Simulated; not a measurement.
# Ge7OMo4, RPBE: a self-consistent calculation at fixed positions

Program: an electronic-structure code (development build), plane waves with its own PAW datasets. The cell is a crystal's, with a point defect. It was generated, and needn't be a real material.

## Input

Lengths are in Å, energies in eV and positions fractional. Keys for the starting density, mixing and convergence are left out.

```yaml
crystal:
  lattice:
    - [6.345836, 0.010753, -0.027286]
    - [0.005851, 3.463284, -0.009885]
    - [-0.036918, -0.024583, 8.527311]
  atoms:
    - { symbol: Ge, position: [0.859902, 0.31039, 0.013133] }
    - { symbol: O, position: [0.574085, 0.717878, 0.531127] }
    - { symbol: Ge, position: [0.375152, 0.235006, 0.477673] }
    - { symbol: Ge, position: [0.123055, 0.758372, 0.962294] }
    - { symbol: Mo, position: [0.253616, 0.232738, 0.170007] }
    - { symbol: Mo, position: [0.222554, 0.755296, 0.659405] }
    - { symbol: Mo, position: [0.771251, 0.266232, 0.343584] }
    - { symbol: Mo, position: [0.768853, 0.730805, 0.831212] }
    - { symbol: Ge, position: [0.952286, 0.257163, 0.663759] }
    - { symbol: Ge, position: [0.549443, 0.775062, 0.108084] }
    - { symbol: Ge, position: [0.414268, 0.206374, 0.882844] }
    - { symbol: Ge, position: [0.051022, 0.798706, 0.336811] }
kpoints:
  mp_grid: { grid: [3, 5, 2], shift: [0.0, 0.5, 0.5] }
magnetization:
  spin_polarized: false
scf:
  occupations: { method: cold, width: 0.0627 }
  lower_state_search: "off"
hamiltonian:
  pseudopotentials: { kind: paw }
  xc: rpbe
basis:
  ecutwfc: 420
```

## Result

- Free energy: -50520.9490 eV per cell, -4210.0791 eV per atom (its zero depends on the PAW datasets)
- Energy extrapolated to zero smearing: -50520.9486 eV per cell
- Valence electrons: 160
- k-points at the start of the run: 15
- Spin: not polarised

Electrons near each atom are the smooth valence density's integral over a sphere (radii in Å: Ge 1.40, O 0.95, Mo 1.40). The spheres may overlap, only waves up to 11 Å⁻¹ are summed, and the values aren't ionic charges.

| Atom | Electrons |
|---|---|
| Ge 1 | 13.63 |
| O 2 | 5.49 |
| Ge 3 | 13.14 |
| Ge 4 | 13.56 |
| Mo 5 | 12.92 |
| Mo 6 | 12.91 |
| Mo 7 | 12.47 |
| Mo 8 | 13.05 |
| Ge 9 | 13.36 |
| Ge 10 | 13.12 |
| Ge 11 | 13.16 |
| Ge 12 | 13.32 |

Long-wave Fourier components of the smooth valence density, as its integral over the cell times exp(-iG·r), in electrons:

| h k l | d, Å | Re | Im |
|---|---|---|---|
| 0 0 1 | 8.527 | 12.1 | 1.96 |
| 1 0 0 | 6.346 | 9.29 | -8.40 |
| 1 0 -1 | 5.112 | -0.90 | 1.62 |
| 1 0 1 | 5.070 | -0.43 | 9.17 |
| 0 0 2 | 4.263 | 10.8 | 4.96 |
| 1 0 -2 | 3.553 | -1.85 | -6.51 |
| 1 0 2 | 3.525 | -21.3 | 0.50 |
| 0 1 0 | 3.463 | 3.17 | -5.09 |
| 0 1 -1 | 3.215 | 3.02 | 9.61 |
| 0 1 1 | 3.202 | -5.15 | 4.02 |
| 2 0 0 | 3.173 | -1.54 | 10.5 |
| 1 1 0 | 3.044 | -0.54 | -5.02 |
| 1 -1 0 | 3.036 | -6.15 | -13.1 |
| 2 0 -1 | 2.982 | 8.84 | -1.80 |

This state isn't known to be the ground state.
